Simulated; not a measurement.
# Mn2O5Sr3Br2, r2SCAN: a self-consistent calculation at fixed positions

Program: an electronic-structure code (development build), plane waves with its own PAW datasets. The cell is a known structure type with other elements put in, at an estimated volume. It was generated, and needn't be a real material.

## Input

Lengths are in Å, energies in eV and positions fractional. Keys for the starting density, mixing and convergence are left out.

```yaml
crystal:
  lattice:
    - [0.0, 3.94335756, 0.0]
    - [3.94335756, 0.0, 0.0]
    - [1.97167928, 1.97167928, -12.67104743]
  atoms:
    - { symbol: Mn, position: [0.42647, 0.42647, 0.14706] }
    - { symbol: Mn, position: [0.57353, 0.57353, 0.85294] }
    - { symbol: O, position: [0.08382, 0.58382, 0.83236] }
    - { symbol: O, position: [0.58382, 0.08382, 0.83236] }
    - { symbol: O, position: [0.91618, 0.41618, 0.16764] }
    - { symbol: O, position: [0.41618, 0.91618, 0.16764] }
    - { symbol: Sr, position: [0.14647, 0.14647, 0.70706] }
    - { symbol: Sr, position: [0.85353, 0.85353, 0.29294] }
    - { symbol: Br, position: [0.29987, 0.29987, 0.40026] }
    - { symbol: Br, position: [0.70013, 0.70013, 0.59974] }
    - { symbol: Sr, position: [0.0, 0.0, 0.0] }
    - { symbol: O, position: [0.5, 0.5, 0.0] }
kpoints:
  mp_grid: { grid: [5, 5, 2], shift: [0.5, 0.5, 0.5] }
magnetization:
  spin_polarized: false
scf:
  occupations: { method: fermi_dirac }
  lower_state_search: "off"
hamiltonian:
  pseudopotentials: { kind: paw }
  xc: r2scan
basis:
  ecutwfc: 500
```

## Result

- Free energy: -26915.1740 eV per cell, -2242.9312 eV per atom (its zero depends on the PAW datasets)
- Energy extrapolated to zero smearing: -26914.9667 eV per cell
- Valence electrons: 104
- k-points at the start of the run: 15
- Spin: not polarised

Electrons near each atom are the smooth valence density's integral over a sphere (radii in Å: Mn 1.40, O 0.95, Sr 1.40, Br 1.40). The spheres may overlap, only waves up to 11 Å⁻¹ are summed, and the values aren't ionic charges.

| Atom | Electrons |
|---|---|
| Mn 1 | 15.16 |
| Mn 2 | 15.16 |
| O 3 | 5.70 |
| O 4 | 5.70 |
| O 5 | 5.70 |
| O 6 | 5.70 |
| Sr 7 | 8.11 |
| Sr 8 | 8.11 |
| Br 9 | 6.17 |
| Br 10 | 6.17 |
| Sr 11 | 7.97 |
| O 12 | 5.73 |

Long-wave Fourier components of the smooth valence density, as its integral over the cell times exp(-iG·r), in electrons:

| h k l | d, Å | Re | Im |
|---|---|---|---|
| 0 0 1 | 12.671 | 28.8 | 0.00 |
| 0 0 2 | 6.335 | -15.5 | 0.00 |
| 0 0 3 | 4.224 | -20.1 | 0.00 |
| 0 1 0 | 3.897 | -15.4 | 0.00 |
| 0 1 1 | 3.897 | -15.4 | 0.00 |
| 1 0 0 | 3.897 | -15.4 | 0.00 |
| 1 0 1 | 3.897 | -15.4 | 0.00 |
| 0 1 2 | 3.573 | -7.79 | 0.00 |
| 0 1 -1 | 3.573 | -7.79 | 0.00 |
| 1 0 2 | 3.573 | -7.79 | 0.00 |
| 1 0 -1 | 3.573 | -7.79 | 0.00 |
| 0 0 4 | 3.168 | -17.9 | 0.00 |
| 0 1 3 | 3.112 | 6.93 | 0.00 |
| 0 1 -2 | 3.112 | 6.93 | 0.00 |

This state isn't known to be the ground state.
